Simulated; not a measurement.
# Sc2Pd6, PBE: a self-consistent calculation at fixed positions

Program: an electronic-structure code (development build), plane waves with its own PAW datasets. The cell is a known structure type with other elements put in, at an estimated volume. It was generated, and needn't be a real material.

## Input

Lengths are in Å, energies in eV and positions fractional. Keys for the starting density, mixing and convergence are left out.

```yaml
crystal:
  lattice:
    - [3.95855515, 3.95855515, 0.0]
    - [0.0, 3.95855515, 3.95855515]
    - [3.95855515, 0.0, 3.95855515]
  atoms:
    - { symbol: Sc, position: [0.0, 0.0, 0.0] }
    - { symbol: Sc, position: [0.5, 0.5, 0.5] }
    - { symbol: Pd, position: [0.0, 0.5, 0.0] }
    - { symbol: Pd, position: [0.5, 0.0, 0.5] }
    - { symbol: Pd, position: [0.0, 0.0, 0.5] }
    - { symbol: Pd, position: [0.5, 0.5, 0.0] }
    - { symbol: Pd, position: [0.0, 0.5, 0.5] }
    - { symbol: Pd, position: [0.5, 0.0, 0.0] }
kpoints:
  mp_grid: { grid: [4, 4, 4], shift: [0.0, 0.0, 0.0] }
magnetization:
  spin_polarized: false
scf:
  occupations: { method: fermi_dirac, width: 0.0111 }
hamiltonian:
  pseudopotentials: { kind: paw }
  xc: pbe
basis:
  ecutwfc: 420
```

## Result

- Free energy: -46115.5181 eV per cell, -5764.4398 eV per atom (its zero depends on the PAW datasets)
- Energy extrapolated to zero smearing: -46115.5164 eV per cell
- Valence electrons: 130
- k-points at the start of the run: 8
- Spin: not polarised

Electrons near each atom are the smooth valence density's integral over a sphere (radii in Å: Sc 1.40, Pd 1.40). The spheres may overlap, only waves up to 11 Å⁻¹ are summed, and the values aren't ionic charges.

| Atom | Electrons |
|---|---|
| Sc 1 | 9.73 |
| Sc 2 | 9.73 |
| Pd 3 | 17.43 |
| Pd 4 | 17.43 |
| Pd 5 | 17.43 |
| Pd 6 | 17.43 |
| Pd 7 | 17.43 |
| Pd 8 | 17.43 |

Long-wave Fourier components of the smooth valence density, as its integral over the cell times exp(-iG·r), in electrons:

| h k l | d, Å | Re | Im |
|---|---|---|---|
| 0 1 1 | 3.959 | -12.4 | 0.00 |
| 1 0 1 | 3.959 | -12.4 | 0.00 |
| 1 1 0 | 3.959 | -12.4 | 0.00 |
| 0 1 -1 | 2.799 | -10.1 | 0.00 |
| 1 0 -1 | 2.799 | -10.1 | 0.00 |
| 1 1 2 | 2.799 | -10.1 | 0.00 |
| 1 2 1 | 2.799 | -10.1 | 0.00 |
| 1 -1 0 | 2.799 | -10.1 | 0.00 |
| 2 1 1 | 2.799 | -10.1 | 0.00 |
| 0 0 2 | 2.285 | 62.7 | 0.00 |
| 0 2 0 | 2.285 | 62.7 | 0.00 |
| 2 0 0 | 2.285 | 62.7 | 0.00 |
| 2 2 2 | 2.285 | 62.7 | 0.00 |
| 0 2 2 | 1.979 | 51.6 | 0.00 |

This state isn't known to be the ground state.
